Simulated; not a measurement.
# FeO3La, r2SCAN: a self-consistent calculation at fixed positions

Program: an electronic-structure code (development build), plane waves with its own PAW datasets. The cell is strained, with displaced atoms. It was generated, and needn't be a real material.

## Input

Lengths are in Å, energies in eV and positions fractional. Keys for the starting density, mixing and convergence are left out.

```yaml
crystal:
  lattice:
    - [3.776777, 0.11922, -0.07192]
    - [0.11922, 4.043666, 0.089704]
    - [-0.07192, 0.089704, 3.942843]
  atoms:
    - { symbol: Fe, position: [0.521642, 0.497251, 0.504862] }
    - { symbol: O, position: [0.482354, 0.478864, 0.949102] }
    - { symbol: O, position: [0.95432, 0.474591, 0.509223] }
    - { symbol: O, position: [0.506684, 0.021808, 0.390409] }
    - { symbol: La, position: [0.082879, 0.974699, 0.00443] }
kpoints:
  mp_grid: { grid: [5, 5, 5], shift: [0.5, 0.0, 0.0] }
magnetization:
  spin_polarized: true
scf:
  occupations: { method: fermi_dirac }
hamiltonian:
  pseudopotentials: { kind: paw }
  xc: r2scan
basis:
  ecutwfc: 500
```

## Result

- Free energy: -12460.1852 eV per cell, -2492.0370 eV per atom (its zero depends on the PAW datasets)
- Energy extrapolated to zero smearing: -12460.1621 eV per cell
- Valence electrons: 45
- k-points at the start of the run: 63
- Spin: collinear
- Total spin moment of the cell: about 4.1 μB

Electrons near each atom are the smooth valence density's integral over a sphere (radii in Å: Fe 1.40, O 0.95, La 1.40). The spheres may overlap, only waves up to 11 Å⁻¹ are summed, and the values aren't ionic charges. The spin moments are the program's own, from other spheres that don't overlap.

| Atom | Electrons | Spin moment, μB |
|---|---|---|
| Fe 1 | 17.13 | 2.91 |
| O 2 | 5.79 | 0.17 |
| O 3 | 5.85 | 0.15 |
| O 4 | 5.77 | 0.15 |
| La 5 | 8.23 | 0.00 |

Long-wave Fourier components of the smooth valence density, as the integral over the cell of the density times exp(-iG·r), in electrons:

| h k l | d, Å | Re | Im |
|---|---|---|---|
| 0 1 0 | 4.035 | -12.1 | -1.50 |
| 0 0 1 | 3.938 | -11.2 | -1.16 |
| 1 0 0 | 3.769 | -12.9 | 0.01 |
| 0 1 1 | 2.886 | 11.4 | -3.53 |
| 1 1 0 | 2.844 | 10.2 | -2.67 |
| 1 0 -1 | 2.778 | 8.75 | -6.26 |
| 0 1 -1 | 2.754 | 11.1 | 6.06 |
| 1 -1 0 | 2.673 | 8.74 | -4.65 |
| 1 0 1 | 2.671 | 8.59 | -3.61 |
| 1 1 1 | 2.309 | 2.38 | 5.72 |
| 1 1 -1 | 2.302 | 1.91 | -1.21 |
| 1 -1 -1 | 2.274 | 2.33 | -2.76 |
| 1 -1 1 | 2.153 | 1.55 | 4.10 |
| 0 2 0 | 2.017 | 18.7 | 1.66 |

This state isn't known to be the ground state.
